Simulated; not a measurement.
# Al2Te4Cu, PBE with spin-orbit coupling: a self-consistent calculation at fixed positions

Program: an electronic-structure code (development build), plane waves with its own PAW datasets. The cell is a known structure type with other elements put in, then strained and with its atoms displaced. It was generated, and needn't be a real material.

## Input

Lengths are in Å, energies in eV and positions fractional. Keys for the starting density, mixing and convergence are left out.

```yaml
crystal:
  lattice:
    - [0.010463, 5.891819, 0.003279]
    - [5.883398, 0.010463, -0.015734]
    - [2.962799, 2.947835, -6.05118]
  atoms:
    - { symbol: Al, position: [0.77359, 0.316643, 0.484204] }
    - { symbol: Te, position: [0.297232, 0.395102, 0.781951] }
    - { symbol: Te, position: [0.621475, 0.218366, 0.244307] }
    - { symbol: Te, position: [0.88538, 0.902524, 0.743473] }
    - { symbol: Te, position: [0.18609, 0.657931, 0.258152] }
    - { symbol: Cu, position: [0.013153, 0.037764, 0.957302] }
    - { symbol: Al, position: [0.494358, 0.50622, 0.020251] }
kpoints:
  mp_grid: { grid: [4, 4, 3], shift: [0.0, 0.0, 0.5] }
magnetization:
  noncollinear: true
  spin_orbit: true
scf:
  occupations: { method: fermi_dirac, width: 0.1198 }
hamiltonian:
  pseudopotentials: { kind: paw_fr }
  xc: pbe
basis:
  ecutwfc: 420
```

## Result

- Free energy: -35630.9823 eV per cell, -5090.1403 eV per atom (its zero depends on the PAW datasets)
- Energy extrapolated to zero smearing: -35630.8955 eV per cell
- Valence electrons: 89
- k-points at the start of the run: 26
- Spin: spinor wavefunctions, with every site's spin moment under 0.01 μB

Electrons near each atom are the smooth valence density's integral over a sphere (radii in Å: Al 1.40, Te 1.40, Cu 1.40). The spheres may overlap, only waves up to 11 Å⁻¹ are summed, and the values aren't ionic charges.

| Atom | Electrons |
|---|---|
| Al 1 | 2.01 |
| Te 2 | 14.22 |
| Te 3 | 14.37 |
| Te 4 | 14.21 |
| Te 5 | 14.21 |
| Cu 6 | 18.76 |
| Al 7 | 2.56 |

Long-wave Fourier components of the smooth valence density, as its integral over the cell times exp(-iG·r), in electrons:

| h k l | d, Å | Re | Im |
|---|---|---|---|
| 0 0 1 | 6.045 | 19.0 | 3.95 |
| 0 1 1 | 5.301 | 12.4 | 4.64 |
| 1 0 0 | 5.299 | 17.4 | -6.82 |
| 1 0 1 | 5.294 | 14.0 | 10.3 |
| 0 1 0 | 5.279 | 10.2 | -7.86 |
| 1 1 1 | 4.170 | 12.9 | -13.1 |
| 1 -1 0 | 4.156 | 16.2 | 5.68 |
| 1 1 2 | 3.438 | 2.77 | -35.4 |
| 1 -1 -1 | 3.432 | 29.5 | -38.3 |
| 1 1 0 | 3.428 | 26.2 | 32.2 |
| 1 -1 1 | 3.417 | 5.77 | 44.9 |
| 0 1 2 | 3.333 | 17.7 | 1.03 |
| 1 0 -1 | 3.328 | 11.5 | -15.6 |
| 1 0 2 | 3.325 | 17.3 | 11.2 |

This state isn't known to be the ground state.
